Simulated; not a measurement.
# Ga4Be, a composed functional: a self-consistent calculation at fixed positions

Program: an electronic-structure code (development build), plane waves with its own PAW datasets. The cell is a known structure type with other elements put in, then strained and with its atoms displaced. It was generated, and needn't be a real material.

## Input

Lengths are in Å, energies in eV and positions fractional. Keys for the starting density, mixing and convergence are left out.

```yaml
crystal:
  lattice:
    - [0.047413, 4.010437, 0.02804]
    - [4.107704, 0.047413, 0.040588]
    - [2.023784, 1.991776, -5.352711]
  atoms:
    - { symbol: Ga, position: [0.381743, 0.381857, 0.244021] }
    - { symbol: Ga, position: [0.633813, 0.613103, 0.754218] }
    - { symbol: Be, position: [0.954275, 0.988995, 0.012562] }
    - { symbol: Ga, position: [0.735721, 0.239211, 0.512505] }
    - { symbol: Ga, position: [0.259297, 0.759208, 0.497474] }
kpoints:
  mp_grid: { grid: [5, 5, 4], shift: [0.5, 0.5, 0.0] }
magnetization:
  spin_polarized: false
scf:
  occupations: { method: fermi_dirac }
  lower_state_search: "off"
hamiltonian:
  pseudopotentials: { kind: paw }
  xc:
    exchange: { pbe: { weight: 1.0, kappa: 1.05, mu: 0.2569 } }
    correlation: pbe
basis:
  ecutwfc: 420
```

## Result

- Free energy: -15303.7385 eV per cell, -3060.7477 eV per atom (its zero depends on the PAW datasets)
- Energy extrapolated to zero smearing: -15303.7094 eV per cell
- Valence electrons: 54
- k-points at the start of the run: 51
- Spin: not polarised

Electrons near each atom are the smooth valence density's integral over a sphere (radii in Å: Ga 1.40, Be 1.31). The spheres may overlap, only waves up to 11 Å⁻¹ are summed, and the values aren't ionic charges.

| Atom | Electrons |
|---|---|
| Ga 1 | 12.23 |
| Ga 2 | 12.26 |
| Be 3 | 1.14 |
| Ga 4 | 12.24 |
| Ga 5 | 12.24 |

Long-wave Fourier components of the smooth valence density, as its integral over the cell times exp(-iG·r), in electrons:

| h k l | d, Å | Re | Im |
|---|---|---|---|
| 0 0 1 | 5.386 | -20.7 | 0.62 |
| 0 1 0 | 3.862 | -13.2 | -0.18 |
| 0 1 1 | 3.812 | -13.5 | -0.30 |
| 1 0 0 | 3.774 | -15.0 | 0.90 |
| 1 0 1 | 3.741 | -13.5 | 0.80 |
| 1 1 1 | 2.902 | 0.38 | -0.19 |
| 1 -1 0 | 2.836 | 0.19 | -1.25 |
| 0 1 -1 | 2.730 | 9.43 | 0.09 |
| 1 0 -1 | 2.693 | 14.1 | -0.45 |
| 0 0 2 | 2.693 | 0.19 | -1.30 |
| 0 1 2 | 2.677 | 11.7 | 0.33 |
| 1 0 2 | 2.657 | 11.7 | -0.41 |
| 1 1 0 | 2.581 | 17.5 | 0.39 |
| 1 1 2 | 2.530 | 16.7 | -0.66 |

This state isn't known to be the ground state.
